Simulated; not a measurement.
# LuSi2Au2, r2SCAN: a self-consistent calculation at fixed positions

Program: an electronic-structure code (development build), plane waves with its own PAW datasets. The cell is a known structure type with other elements put in, at an estimated volume. It was generated, and needn't be a real material.

## Input

Lengths are in Å, energies in eV and positions fractional. Keys for the starting density, mixing and convergence are left out.

```yaml
crystal:
  lattice:
    - [0.0, 4.195723, 0.0]
    - [4.195723, 0.0, 0.0]
    - [2.097862, 2.097862, -4.967978]
  atoms:
    - { symbol: Lu, position: [0.0, 0.0, 0.0] }
    - { symbol: Si, position: [0.39, 0.39, 0.22] }
    - { symbol: Si, position: [0.61, 0.61, 0.78] }
    - { symbol: Au, position: [0.75, 0.25, 0.5] }
    - { symbol: Au, position: [0.25, 0.75, 0.5] }
kpoints:
  mp_grid: { grid: [5, 5, 4], shift: [0.0, 0.0, 0.0] }
magnetization:
  spin_polarized: false
scf:
  occupations: { method: cold, width: 0.2233 }
  lower_state_search: "off"
hamiltonian:
  pseudopotentials: { kind: paw }
  xc: r2scan
basis:
  ecutwfc: 500
```

## Result

- Free energy: -42351.2089 eV per cell, -8470.2418 eV per atom (its zero depends on the PAW datasets)
- Energy extrapolated to zero smearing: -42351.2084 eV per cell
- Valence electrons: 71
- k-points at the start of the run: 33
- Spin: not polarised

Electrons near each atom are the smooth valence density's integral over a sphere (radii in Å: Lu 1.40, Si 1.40, Au 1.40). The spheres may overlap, only waves up to 11 Å⁻¹ are summed, and the values aren't ionic charges.

| Atom | Electrons |
|---|---|
| Lu 1 | 22.76 |
| Si 2 | 3.82 |
| Si 3 | 3.82 |
| Au 4 | 18.16 |
| Au 5 | 18.16 |

Long-wave Fourier components of the smooth valence density, as its integral over the cell times exp(-iG·r), in electrons:

| h k l | d, Å | Re | Im |
|---|---|---|---|
| 0 0 1 | 4.968 | -9.27 | 0.00 |
| 0 1 0 | 3.865 | 16.5 | 0.00 |
| 0 1 1 | 3.865 | 16.5 | 0.00 |
| 1 0 0 | 3.865 | 16.5 | 0.00 |
| 1 0 1 | 3.865 | 16.5 | 0.00 |
| 1 -1 0 | 2.967 | -4.15 | 0.00 |
| 1 1 1 | 2.967 | -4.15 | 0.00 |
| 0 1 2 | 2.600 | 16.2 | 0.00 |
| 0 1 -1 | 2.600 | 16.2 | 0.00 |
| 1 0 2 | 2.600 | 16.2 | 0.00 |
| 1 0 -1 | 2.600 | 16.2 | 0.00 |
| 1 1 0 | 2.547 | 35.5 | 0.00 |
| 1 -1 1 | 2.547 | 35.5 | 0.00 |
| 1 -1 -1 | 2.547 | 35.5 | 0.00 |

This state isn't known to be the ground state.
